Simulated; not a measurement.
# Mn4O8H4, a composed functional: a self-consistent calculation at fixed positions

Program: an electronic-structure code (development build), plane waves with its own PAW datasets. The cell matches entry 9009774 of the Crystallography Open Database, at 0.996 times its volume per atom.

## Input

Lengths are in Å, energies in eV and positions fractional. Keys for the starting density, mixing and convergence are left out.

```yaml
crystal:
  lattice:
    - [5.29675362, 0.0, 0.0]
    - [0.0, 5.26979051, 0.0]
    - [-2.18642879, 0.0, 4.8244298]
  atoms:
    - { symbol: Mn, position: [0.76316, 0.01033, 0.75464] }
    - { symbol: Mn, position: [0.23684, 0.51033, 0.74536] }
    - { symbol: Mn, position: [0.23684, 0.98967, 0.24536] }
    - { symbol: Mn, position: [0.76316, 0.48967, 0.25464] }
    - { symbol: O, position: [0.8752, 0.1256, 0.1206] }
    - { symbol: O, position: [0.1248, 0.6256, 0.3794] }
    - { symbol: O, position: [0.1248, 0.8744, 0.8794] }
    - { symbol: O, position: [0.8752, 0.3744, 0.6206] }
    - { symbol: O, position: [0.3749, 0.1238, 0.6279] }
    - { symbol: O, position: [0.6251, 0.6238, 0.8721] }
    - { symbol: O, position: [0.6251, 0.8762, 0.3721] }
    - { symbol: O, position: [0.3749, 0.3762, 0.1279] }
    - { symbol: H, position: [0.284, 0.027, 0.725] }
    - { symbol: H, position: [0.716, 0.527, 0.775] }
    - { symbol: H, position: [0.716, 0.973, 0.275] }
    - { symbol: H, position: [0.284, 0.473, 0.225] }
kpoints:
  mp_grid: { grid: [4, 4, 4], shift: [0.0, 0.0, 0.0] }
magnetization:
  spin_polarized: false
scf:
  occupations: { method: fermi_dirac }
  lower_state_search: "off"
hamiltonian:
  pseudopotentials: { kind: paw }
  xc: { exchange: { slater: 0.78, rpbe: 0.22 }, correlation: lyp }
basis:
  ecutwfc: 420
```

## Result

- Free energy: -19821.7591 eV per cell, -1238.8599 eV per atom (its zero depends on the PAW datasets)
- Energy extrapolated to zero smearing: -19821.4303 eV per cell
- Valence electrons: 112
- k-points at the start of the run: 30
- Spin: not polarised

Electrons near each atom are the smooth valence density's integral over a sphere (radii in Å: Mn 1.40, O 0.95, H 0.66). The spheres may overlap, only waves up to 11 Å⁻¹ are summed, and the values aren't ionic charges.

| Atom | Electrons |
|---|---|
| Mn 1 | 15.20 |
| Mn 2 | 15.20 |
| Mn 3 | 15.20 |
| Mn 4 | 15.20 |
| O 5 | 5.63 |
| O 6 | 5.63 |
| O 7 | 5.63 |
| O 8 | 5.63 |
| O 9 | 5.83 |
| O 10 | 5.83 |
| O 11 | 5.83 |
| O 12 | 5.83 |
| H 13 | 1.04 |
| H 14 | 1.04 |
| H 15 | 1.04 |
| H 16 | 1.04 |

Long-wave Fourier components of the smooth valence density, as its integral over the cell times exp(-iG·r), in electrons:

| h k l | d, Å | Re | Im |
|---|---|---|---|
| 1 0 0 | 4.824 | 3.62 | 0.00 |
| 1 1 0 | 3.558 | 2.59 | 0.00 |
| 1 -1 0 | 3.558 | -2.59 | 0.00 |
| 0 1 1 | 3.558 | 1.26 | 0.00 |
| 0 1 -1 | 3.558 | 1.26 | 0.00 |
| 1 1 -1 | 3.401 | 41.9 | 0.00 |
| 1 -1 -1 | 3.401 | 41.9 | 0.00 |
| 1 0 -2 | 2.636 | 1.23 | 0.00 |
| 0 2 0 | 2.635 | 39.3 | 0.00 |
| 1 1 1 | 2.521 | -12.7 | 0.00 |
| 1 -1 1 | 2.521 | -12.7 | 0.00 |
| 2 0 0 | 2.412 | -36.4 | 0.00 |
| 0 0 2 | 2.412 | -36.7 | 0.00 |
| 2 1 -1 | 2.358 | 6.15 | 0.00 |

This state isn't known to be the ground state.
